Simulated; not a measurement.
# Pb4I4F4, r2SCAN: a self-consistent calculation at fixed positions

Program: an electronic-structure code (development build), plane waves with its own PAW datasets. The cell is a slab in vacuum. It was generated, and needn't be a real material.

## Input

Lengths are in Å, energies in eV and positions fractional. Keys for the starting density, mixing and convergence are left out.

```yaml
crystal:
  lattice:
    - [4.17009, 0.0, 0.0]
    - [0.023966, 4.167024, 0.0]
    - [0.0, 0.0, 29.9775]
  atoms:
    - { symbol: Pb, position: [0.260643, 0.273818, 0.265919] }
    - { symbol: Pb, position: [0.229695, 0.279138, 0.551852] }
    - { symbol: Pb, position: [0.685296, 0.730594, 0.166538] }
    - { symbol: Pb, position: [0.772181, 0.734006, 0.459318] }
    - { symbol: I, position: [0.256324, 0.256187, 0.120232] }
    - { symbol: I, position: [0.210718, 0.205046, 0.413881] }
    - { symbol: I, position: [0.784078, 0.785573, 0.022719] }
    - { symbol: I, position: [0.734874, 0.715924, 0.315274] }
    - { symbol: F, position: [0.772383, 0.255102, 0.216662] }
    - { symbol: F, position: [0.765363, 0.25106, 0.516752] }
    - { symbol: F, position: [0.238802, 0.741784, 0.216585] }
    - { symbol: F, position: [0.223025, 0.769065, 0.502674] }
kpoints:
  mp_grid: { grid: [4, 4, 1], shift: [0.5, 0.0, 0.0] }
magnetization:
  spin_polarized: false
scf:
  occupations: { method: fermi_dirac }
  lower_state_search: "off"
hamiltonian:
  pseudopotentials: { kind: paw }
  xc: r2scan
basis:
  ecutwfc: 500
```

## Result

- Free energy: -81038.9533 eV per cell, -6753.2461 eV per atom (its zero depends on the PAW datasets)
- Energy extrapolated to zero smearing: -81038.8727 eV per cell
- Valence electrons: 152
- k-points at the start of the run: 8
- Spin: not polarised

Electrons near each atom are the smooth valence density's integral over a sphere (radii in Å: Pb 1.40, I 1.40, F 0.96). The spheres may overlap, only waves up to 11 Å⁻¹ are summed, and the values aren't ionic charges.

| Atom | Electrons |
|---|---|
| Pb 1 | 11.77 |
| Pb 2 | 11.83 |
| Pb 3 | 11.81 |
| Pb 4 | 11.84 |
| I 5 | 15.12 |
| I 6 | 15.14 |
| I 7 | 14.89 |
| I 8 | 15.14 |
| F 9 | 6.70 |
| F 10 | 6.73 |
| F 11 | 6.71 |
| F 12 | 6.72 |

Long-wave Fourier components of the smooth valence density, as the integral over the cell of the density times exp(-iG·r), in electrons:

| h k l | d, Å | Re | Im |
|---|---|---|---|
| 0 0 1 | 29.977 | -24.1 | -75.9 |
| 0 0 2 | 14.989 | 17.0 | -12.3 |
| 0 0 3 | 9.992 | -26.8 | -2.03 |
| 0 0 4 | 7.494 | 24.7 | -1.46 |
| 0 0 5 | 5.995 | -3.74 | -2.58 |
| 0 0 6 | 4.996 | 9.49 | 0.54 |
| 0 0 7 | 4.282 | 24.3 | -1.66 |
| 1 0 0 | 4.170 | 5.15 | -0.84 |
| 0 1 0 | 4.167 | -1.97 | 0.07 |
| 1 0 1 | 4.130 | -4.11 | 16.0 |
| 1 0 -1 | 4.130 | -6.90 | 11.5 |
| 0 1 1 | 4.127 | 4.71 | 17.0 |
| 0 1 -1 | 4.127 | -1.14 | 10.6 |
| 1 0 2 | 4.017 | 2.33 | 6.08 |

This state isn't known to be the ground state.
